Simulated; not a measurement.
# NiAsMn, RPBE: a self-consistent calculation at fixed positions

Program: an electronic-structure code (development build), plane waves with its own PAW datasets. The cell is a known structure type with other elements put in, at an estimated volume. It was generated, and needn't be a real material.

## Input

Lengths are in Å, energies in eV and positions fractional. Keys for the starting density, mixing and convergence are left out.

```yaml
crystal:
  lattice:
    - [0.0, 2.86143875, 2.86143875]
    - [2.86143875, 0.0, 2.86143875]
    - [2.86143875, 2.86143875, 0.0]
  atoms:
    - { symbol: Ni, position: [0.25, 0.25, 0.25] }
    - { symbol: As, position: [0.0, 0.0, 0.0] }
    - { symbol: Mn, position: [0.5, 0.5, 0.5] }
kpoints:
  mp_grid: { grid: [5, 5, 5], shift: [0.0, 0.0, 0.0] }
magnetization:
  spin_polarized: false
scf:
  occupations: { method: fermi_dirac }
  lower_state_search: "off"
hamiltonian:
  pseudopotentials: { kind: paw }
  xc: rpbe
basis:
  ecutwfc: 420
```

## Result

- Free energy: -14609.2370 eV per cell, -4869.7457 eV per atom (its zero depends on the PAW datasets)
- Energy extrapolated to zero smearing: -14609.0997 eV per cell
- Valence electrons: 48
- k-points at the start of the run: 10
- Spin: not polarised

Electrons near each atom are the smooth valence density's integral over a sphere (radii in Å: Ni 1.38, As 1.40, Mn 1.40). The spheres may overlap, only waves up to 11 Å⁻¹ are summed, and the values aren't ionic charges.

| Atom | Electrons |
|---|---|
| Ni 1 | 17.95 |
| As 2 | 14.09 |
| Mn 3 | 14.31 |

Long-wave Fourier components of the smooth valence density, as the integral over the cell of the density times exp(-iG·r), in electrons:

| h k l | d, Å | Re | Im |
|---|---|---|---|
| 0 0 1 | 3.304 | -0.36 | -14.2 |
| 0 1 0 | 3.304 | -0.36 | -14.2 |
| 1 0 0 | 3.304 | -0.36 | -14.2 |
| 1 1 1 | 3.304 | -0.36 | 14.2 |
| 0 1 1 | 2.861 | 6.48 | 0.00 |
| 1 0 1 | 2.861 | 6.48 | 0.00 |
| 1 1 0 | 2.861 | 6.48 | 0.00 |
| 0 1 -1 | 2.023 | 25.3 | 0.00 |
| 1 0 -1 | 2.023 | 25.3 | 0.00 |
| 1 1 2 | 2.023 | 25.3 | 0.00 |
| 1 2 1 | 2.023 | 25.3 | 0.00 |
| 1 -1 0 | 2.023 | 25.3 | 0.00 |
| 2 1 1 | 2.023 | 25.3 | 0.00 |
| 1 1 -1 | 1.726 | -0.32 | -9.06 |

This state isn't known to be the ground state. Spin polarisation was switched off, and a magnetic state may lie much lower.
